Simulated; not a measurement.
# Pb2Al4O8Lu, a composed functional: a self-consistent calculation at fixed positions

Program: an electronic-structure code (development build), plane waves with its own PAW datasets. The cell is a crystal's, with a point defect. It was generated, and needn't be a real material.

## Input

Lengths are in Å, energies in eV and positions fractional. Keys for the starting density, mixing and convergence are left out.

```yaml
crystal:
  lattice:
    - [-8.938279, 0.025857, 0.019053]
    - [-0.011421, 0.011111, 5.318014]
    - [-0.019825, 4.862245, 2.669125]
  atoms:
    - { symbol: Pb, position: [0.75657, 0.953646, 0.086734] }
    - { symbol: Pb, position: [0.251998, 0.048404, 0.93499] }
    - { symbol: Al, position: [0.952307, 0.367801, 0.348933] }
    - { symbol: Al, position: [0.052082, 0.707097, 0.648745] }
    - { symbol: Al, position: [0.55014, 0.370146, 0.352674] }
    - { symbol: Al, position: [0.449056, 0.718373, 0.655417] }
    - { symbol: O, position: [0.938819, 0.026649, 0.33664] }
    - { symbol: O, position: [0.059595, 0.358945, 0.632561] }
    - { symbol: O, position: [0.550207, 0.957703, 0.402185] }
    - { symbol: O, position: [0.440488, 0.360916, 0.6319] }
    - { symbol: O, position: [0.99962, 0.62013, 0.015012] }
    - { symbol: O, position: [0.501028, 0.657408, 0.974609] }
    - { symbol: O, position: [0.753628, 0.471786, 0.355424] }
    - { symbol: O, position: [0.242237, 0.849132, 0.63491] }
    - { symbol: Lu, position: [0.727646, 0.64712, 0.634981] }
kpoints:
  mp_grid: { grid: [2, 4, 4], shift: [0.5, 0.5, 0.0] }
magnetization:
  spin_polarized: false
scf:
  occupations: { method: fermi_dirac, width: 0.0492 }
  lower_state_search: "off"
hamiltonian:
  pseudopotentials: { kind: paw }
  xc:
    exchange: { pbe: { weight: 1.0, kappa: 0.785, mu: 0.1958 } }
    correlation: pbesol
basis:
  ecutwfc: 420
```

## Result

- Free energy: -45163.9377 eV per cell, -3010.9292 eV per atom (its zero depends on the PAW datasets)
- Energy extrapolated to zero smearing: -45163.9136 eV per cell
- Valence electrons: 113
- k-points at the start of the run: 16
- Spin: not polarised

Electrons near each atom are the smooth valence density's integral over a sphere (radii in Å: Pb 1.40, Al 1.40, O 0.95, Lu 1.40). The spheres may overlap, only waves up to 11 Å⁻¹ are summed, and the values aren't ionic charges.

| Atom | Electrons |
|---|---|
| Pb 1 | 12.16 |
| Pb 2 | 11.83 |
| Al 3 | 3.79 |
| Al 4 | 3.02 |
| Al 5 | 2.90 |
| Al 6 | 4.35 |
| O 7 | 5.70 |
| O 8 | 5.71 |
| O 9 | 5.83 |
| O 10 | 5.70 |
| O 11 | 5.73 |
| O 12 | 5.73 |
| O 13 | 5.81 |
| O 14 | 5.70 |
| Lu 15 | 23.21 |

Long-wave Fourier components of the smooth valence density, as its integral over the cell times exp(-iG·r), in electrons:

| h k l | d, Å | Re | Im |
|---|---|---|---|
| 1 0 0 | 8.938 | -2.59 | 23.1 |
| 0 0 1 | 4.857 | -9.20 | 15.0 |
| 0 1 1 | 4.673 | 7.55 | -16.8 |
| 0 1 0 | 4.656 | -0.58 | 21.1 |
| 2 0 0 | 4.469 | -19.8 | -4.44 |
| 1 0 1 | 4.278 | 12.2 | -18.2 |
| 1 0 -1 | 4.257 | -5.15 | -8.14 |
| 1 1 1 | 4.152 | 20.2 | 0.70 |
| 1 1 0 | 4.131 | -17.2 | -19.3 |
| 1 -1 -1 | 4.130 | -18.7 | -5.29 |
| 1 -1 0 | 4.128 | 19.1 | -9.40 |
| 2 0 1 | 3.298 | 7.67 | -6.61 |
| 2 0 -1 | 3.279 | -3.78 | 16.2 |
| 2 1 1 | 3.240 | -19.4 | 18.5 |

This state isn't known to be the ground state.
